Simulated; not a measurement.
# Se6Hg6Ge4Li4Al4, a composed functional: a self-consistent calculation at fixed positions

Program: an electronic-structure code (development build), plane waves with its own PAW datasets. The cell is a stack of two films. It was generated, and needn't be a real material.

## Input

Lengths are in Å, energies in eV and positions fractional. Keys for the starting density, mixing and convergence are left out.

```yaml
crystal:
  lattice:
    - [4.304064, -0.002533, 0.00623]
    - [-2.154226, 3.695088, -0.039472]
    - [0.051989, -0.350354, 35.317088]
  atoms:
    - { symbol: Se, position: [0.337431, 0.29738, 0.063982] }
    - { symbol: Se, position: [0.661853, 0.954715, 0.165181] }
    - { symbol: Se, position: [0.990443, 0.620003, 0.26186] }
    - { symbol: Se, position: [0.332315, 0.297257, 0.363763] }
    - { symbol: Se, position: [0.674931, 0.964302, 0.463714] }
    - { symbol: Se, position: [0.998833, 0.644437, 0.564168] }
    - { symbol: Hg, position: [0.992619, 0.630659, 0.039314] }
    - { symbol: Hg, position: [0.324701, 0.292044, 0.13641] }
    - { symbol: Hg, position: [0.678839, 0.98316, 0.238194] }
    - { symbol: Hg, position: [0.998082, 0.613568, 0.339486] }
    - { symbol: Hg, position: [0.336988, 0.313094, 0.438219] }
    - { symbol: Hg, position: [0.669762, 0.972626, 0.540813] }
    - { symbol: Ge, position: [0.664063, 0.791202, 0.617604] }
    - { symbol: Ge, position: [0.988833, 0.447614, 0.712386] }
    - { symbol: Ge, position: [0.330815, 0.124104, 0.808565] }
    - { symbol: Ge, position: [0.661747, 0.799564, 0.902971] }
    - { symbol: Li, position: [0.645291, 0.775036, 0.687456] }
    - { symbol: Li, position: [0.019778, 0.45067, 0.784174] }
    - { symbol: Li, position: [0.325042, 0.124797, 0.879065] }
    - { symbol: Li, position: [0.670358, 0.783953, 0.973959] }
    - { symbol: Al, position: [0.998599, 0.46291, 0.638747] }
    - { symbol: Al, position: [0.348979, 0.127688, 0.734975] }
    - { symbol: Al, position: [0.665578, 0.787305, 0.832162] }
    - { symbol: Al, position: [0.987044, 0.449208, 0.92601] }
kpoints:
  mp_grid: { grid: [5, 5, 1], shift: [0.5, 0.5, 0.0] }
magnetization:
  spin_polarized: false
scf:
  occupations: { method: fermi_dirac }
  lower_state_search: "off"
hamiltonian:
  pseudopotentials: { kind: paw }
  xc: { exchange: r2scan, correlation: pbesol }
basis:
  ecutwfc: 500
```

## Result

- Free energy: -136186.3553 eV per cell, -5674.4315 eV per atom (its zero depends on the PAW datasets)
- Energy extrapolated to zero smearing: -136186.3266 eV per cell
- Valence electrons: 296
- k-points at the start of the run: 13
- Spin: not polarised

Electrons near each atom are the smooth valence density's integral over a sphere (radii in Å: Se 1.40, Hg 1.40, Ge 1.40, Li 1.40, Al 1.40). The spheres may overlap, only waves up to 11 Å⁻¹ are summed, and the values aren't ionic charges.

| Atom | Electrons |
|---|---|
| Se 1 | 15.14 |
| Se 2 | 15.11 |
| Se 3 | 15.12 |
| Se 4 | 15.13 |
| Se 5 | 15.10 |
| Se 6 | 15.19 |
| Hg 7 | 18.60 |
| Hg 8 | 18.60 |
| Hg 9 | 18.66 |
| Hg 10 | 18.59 |
| Hg 11 | 18.62 |
| Hg 12 | 18.65 |
| Ge 13 | 13.06 |
| Ge 14 | 13.23 |
| Ge 15 | 13.23 |
| Ge 16 | 13.25 |
| Li 17 | 2.87 |
| Li 18 | 2.87 |
| Li 19 | 2.91 |
| Li 20 | 2.51 |
| Al 21 | 2.10 |
| Al 22 | 2.06 |
| Al 23 | 2.10 |
| Al 24 | 1.95 |

Long-wave Fourier components of the smooth valence density, as its integral over the cell times exp(-iG·r), in electrons:

| h k l | d, Å | Re | Im |
|---|---|---|---|
| 0 0 1 | 35.312 | -24.2 | -43.1 |
| 0 0 2 | 17.656 | 6.93 | -14.9 |
| 0 0 3 | 11.771 | -15.8 | -5.64 |
| 0 0 4 | 8.828 | -6.26 | -22.7 |
| 0 0 5 | 7.062 | -0.31 | -4.58 |
| 0 0 6 | 5.885 | -19.8 | -23.6 |
| 0 0 7 | 5.045 | 8.09 | -17.7 |
| 0 0 8 | 4.414 | -21.4 | -8.31 |
| 0 0 9 | 3.924 | 12.2 | -81.3 |
| 1 -1 0 | 3.721 | 8.02 | 11.0 |
| 1 0 0 | 3.717 | -4.19 | 13.6 |
| 1 -1 1 | 3.705 | 10.5 | -22.5 |
| 1 0 -1 | 3.699 | 5.61 | -20.3 |
| 1 -1 -1 | 3.695 | 16.6 | -13.8 |

This state isn't known to be the ground state.
